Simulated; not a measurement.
# Dy2Mn2SeS5, PBE: a self-consistent calculation at fixed positions

Program: an electronic-structure code (development build), plane waves with its own PAW datasets. The cell is a crystal's, with a point defect. It was generated, and needn't be a real material.

## Input

Lengths are in Å, energies in eV and positions fractional. Keys for the starting density, mixing and convergence are left out.

```yaml
crystal:
  lattice:
    - [3.94592, -0.012009, 0.043492]
    - [1.991294, -5.698086, 0.095463]
    - [-0.099686, 0.110672, -8.961766]
  atoms:
    - { symbol: Dy, position: [0.744672, 0.520943, 0.760714] }
    - { symbol: Dy, position: [0.232219, 0.508596, 0.253266] }
    - { symbol: Mn, position: [0.025378, 0.988195, 0.001473] }
    - { symbol: Mn, position: [0.003517, 0.99917, 0.502091] }
    - { symbol: Se, position: [0.36705, 0.276759, 0.939594] }
    - { symbol: S, position: [0.640259, 0.71881, 0.457405] }
    - { symbol: S, position: [0.667756, 0.725238, 0.058887] }
    - { symbol: S, position: [0.348407, 0.272081, 0.557965] }
    - { symbol: S, position: [0.080459, 0.809266, 0.745059] }
    - { symbol: S, position: [0.888761, 0.171518, 0.249237] }
kpoints:
  mp_grid: { grid: [5, 3, 2], shift: [0.5, 0.5, 0.0] }
magnetization:
  spin_polarized: false
scf:
  occupations: { method: fermi_dirac }
  lower_state_search: "off"
hamiltonian:
  pseudopotentials: { kind: paw }
  xc: pbe
basis:
  ecutwfc: 420
```

## Result

- Free energy: -38989.3328 eV per cell, -3898.9333 eV per atom (its zero depends on the PAW datasets)
- Energy extrapolated to zero smearing: -38988.4090 eV per cell
- Valence electrons: 116
- k-points at the start of the run: 16
- Spin: not polarised

Electrons near each atom are the smooth valence density's integral over a sphere (radii in Å: Dy 1.40, Mn 1.40, Se 1.40, S 1.32). The spheres may overlap, only waves up to 11 Å⁻¹ are summed, and the values aren't ionic charges.

| Atom | Electrons |
|---|---|
| Dy 1 | 17.94 |
| Dy 2 | 17.83 |
| Mn 3 | 14.26 |
| Mn 4 | 14.20 |
| Se 5 | 15.00 |
| S 6 | 5.24 |
| S 7 | 5.27 |
| S 8 | 5.20 |
| S 9 | 5.42 |
| S 10 | 5.31 |

Long-wave Fourier components of the smooth valence density, as its integral over the cell times exp(-iG·r), in electrons:

| h k l | d, Å | Re | Im |
|---|---|---|---|
| 0 0 1 | 8.958 | 9.56 | 4.17 |
| 0 1 0 | 5.691 | -8.10 | -4.83 |
| 0 1 -1 | 4.859 | -2.12 | -6.74 |
| 0 1 1 | 4.750 | -2.19 | -8.50 |
| 0 0 2 | 4.479 | 4.55 | 7.56 |
| 1 1 0 | 3.734 | 11.6 | 6.93 |
| 1 0 0 | 3.721 | 15.6 | -7.62 |
| 0 1 -2 | 3.563 | 38.5 | -3.55 |
| 1 1 -1 | 3.483 | -23.8 | 8.19 |
| 0 1 2 | 3.477 | 50.7 | -11.7 |
| 1 0 -1 | 3.452 | 12.6 | -1.64 |
| 1 0 1 | 3.421 | -23.3 | -9.75 |
| 1 1 1 | 3.412 | 13.3 | 1.96 |
| 0 0 3 | 2.986 | 1.16 | 8.29 |

This state isn't known to be the ground state.
